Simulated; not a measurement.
# B4Se3N2, LDA: a self-consistent calculation at fixed positions

Program: an electronic-structure code (development build), plane waves with its own PAW datasets. The cell is a known structure type with other elements put in, at an estimated volume. It was generated, and needn't be a real material.

## Input

Lengths are in Å, energies in eV and positions fractional. Keys for the starting density, mixing and convergence are left out.

```yaml
crystal:
  lattice:
    - [0.0, 3.276233, 0.0]
    - [5.540266, -1.638117, 0.0]
    - [0.02742, 1.638117, -6.547323]
  atoms:
    - { symbol: B, position: [0.11416, 0.86915, 0.64083] }
    - { symbol: B, position: [0.88584, 0.13085, 0.35917] }
    - { symbol: Se, position: [0.0, 0.0, 0.0] }
    - { symbol: "N", position: [0.2887, 0.9376, 0.3602] }
    - { symbol: "N", position: [0.7113, 0.0624, 0.6398] }
    - { symbol: Se, position: [0.39381, 0.55982, 0.7722] }
    - { symbol: Se, position: [0.60619, 0.44018, 0.2278] }
    - { symbol: B, position: [0.29206, 0.73251, 0.14839] }
    - { symbol: B, position: [0.70794, 0.26749, 0.85161] }
kpoints:
  mp_grid: { grid: [6, 3, 3], shift: [0.0, 0.0, 0.0] }
magnetization:
  spin_polarized: false
scf:
  occupations: { method: fermi_dirac, width: 0.0142 }
  lower_state_search: "off"
hamiltonian:
  pseudopotentials: { kind: paw }
  xc: lda
basis:
  ecutwfc: 420
```

## Result

- Free energy: -17487.8898 eV per cell, -1943.0989 eV per atom (its zero depends on the PAW datasets)
- Energy extrapolated to zero smearing: -17487.8884 eV per cell
- Valence electrons: 70
- k-points at the start of the run: 28
- Spin: not polarised

Electrons near each atom are the smooth valence density's integral over a sphere (radii in Å: B 1.15, Se 1.40, N 1.02). The spheres may overlap, only waves up to 11 Å⁻¹ are summed, and the values aren't ionic charges.

| Atom | Electrons |
|---|---|
| B 1 | 2.39 |
| B 2 | 2.39 |
| Se 3 | 15.03 |
| N 4 | 4.67 |
| N 5 | 4.67 |
| Se 6 | 14.90 |
| Se 7 | 14.90 |
| B 8 | 2.48 |
| B 9 | 2.48 |

Long-wave Fourier components of the smooth valence density, as its integral over the cell times exp(-iG·r), in electrons:

| h k l | d, Å | Re | Im |
|---|---|---|---|
| 0 0 1 | 6.547 | 12.5 | 0.00 |
| 0 1 0 | 5.540 | -1.31 | 0.00 |
| 0 1 1 | 4.238 | -3.18 | 0.00 |
| 0 1 -1 | 4.221 | 8.93 | 0.00 |
| 0 0 2 | 3.274 | -13.1 | 0.00 |
| 1 -1 0 | 3.056 | 15.7 | 0.00 |
| 1 0 1 | 3.056 | 15.7 | 0.00 |
| 1 0 0 | 3.054 | -6.68 | 0.00 |
| 1 -1 1 | 3.054 | -6.67 | 0.00 |
| 0 1 2 | 2.824 | 26.7 | 0.00 |
| 0 1 -2 | 2.813 | 28.6 | 0.00 |
| 0 2 0 | 2.770 | 27.4 | 0.00 |
| 0 2 1 | 2.555 | 22.6 | 0.00 |
| 1 0 2 | 2.551 | 30.4 | 0.00 |

This state isn't known to be the ground state.
